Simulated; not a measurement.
# Cd2F4, PBE: a self-consistent calculation at fixed positions

Program: an electronic-structure code (development build), plane waves with its own PAW datasets. The cell is a known structure type with other elements put in, at an estimated volume. It was generated, and needn't be a real material.

## Input

Lengths are in Å, energies in eV and positions fractional. Keys for the starting density, mixing and convergence are left out.

```yaml
crystal:
  lattice:
    - [4.932232, 0.0, 0.0]
    - [0.0, 4.932232, 0.0]
    - [0.0, 0.0, 3.218817]
  atoms:
    - { symbol: Cd, position: [0.0, 0.0, 0.0] }
    - { symbol: Cd, position: [0.5, 0.5, 0.5] }
    - { symbol: F, position: [0.3028, 0.3028, 0.0] }
    - { symbol: F, position: [0.1972, 0.8028, 0.5] }
    - { symbol: F, position: [0.6972, 0.6972, 0.0] }
    - { symbol: F, position: [0.8028, 0.1972, 0.5] }
kpoints:
  mp_grid: { grid: [4, 4, 6], shift: [0.0, 0.0, 0.0] }
magnetization:
  spin_polarized: false
scf:
  occupations: { method: fermi_dirac }
  lower_state_search: "off"
hamiltonian:
  pseudopotentials: { kind: paw }
  xc: pbe
basis:
  ecutwfc: 420
```

## Result

- Free energy: -19743.0536 eV per cell, -3290.5089 eV per atom (its zero depends on the PAW datasets)
- Energy extrapolated to zero smearing: -19743.0536 eV per cell
- Valence electrons: 68
- k-points at the start of the run: 24
- Spin: not polarised

Electrons near each atom are the smooth valence density's integral over a sphere (radii in Å: Cd 1.40, F 0.96). The spheres may overlap, only waves up to 11 Å⁻¹ are summed, and the values aren't ionic charges.

| Atom | Electrons |
|---|---|
| Cd 1 | 19.02 |
| Cd 2 | 19.02 |
| F 3 | 6.77 |
| F 4 | 6.77 |
| F 5 | 6.77 |
| F 6 | 6.77 |

Long-wave Fourier components of the smooth valence density, as its integral over the cell times exp(-iG·r), in electrons:

| h k l | d, Å | Re | Im |
|---|---|---|---|
| 1 1 0 | 3.488 | 31.8 | 0.00 |
| 1 -1 0 | 3.488 | 31.8 | 0.00 |
| 0 1 1 | 2.696 | 18.3 | 0.00 |
| 0 1 -1 | 2.696 | 18.3 | 0.00 |
| 1 0 1 | 2.696 | 18.3 | 0.00 |
| 1 0 -1 | 2.696 | 18.3 | 0.00 |
| 0 2 0 | 2.466 | 8.06 | 0.00 |
| 2 0 0 | 2.466 | 8.06 | 0.00 |
| 1 1 1 | 2.365 | -16.8 | 0.00 |
| 1 1 -1 | 2.365 | -16.8 | 0.00 |
| 1 -1 1 | 2.365 | 16.8 | 0.00 |
| 1 -1 -1 | 2.365 | 16.8 | 0.00 |
| 1 2 0 | 2.206 | 10.3 | 0.00 |
| 1 -2 0 | 2.206 | -10.3 | 0.00 |

This state isn't known to be the ground state.
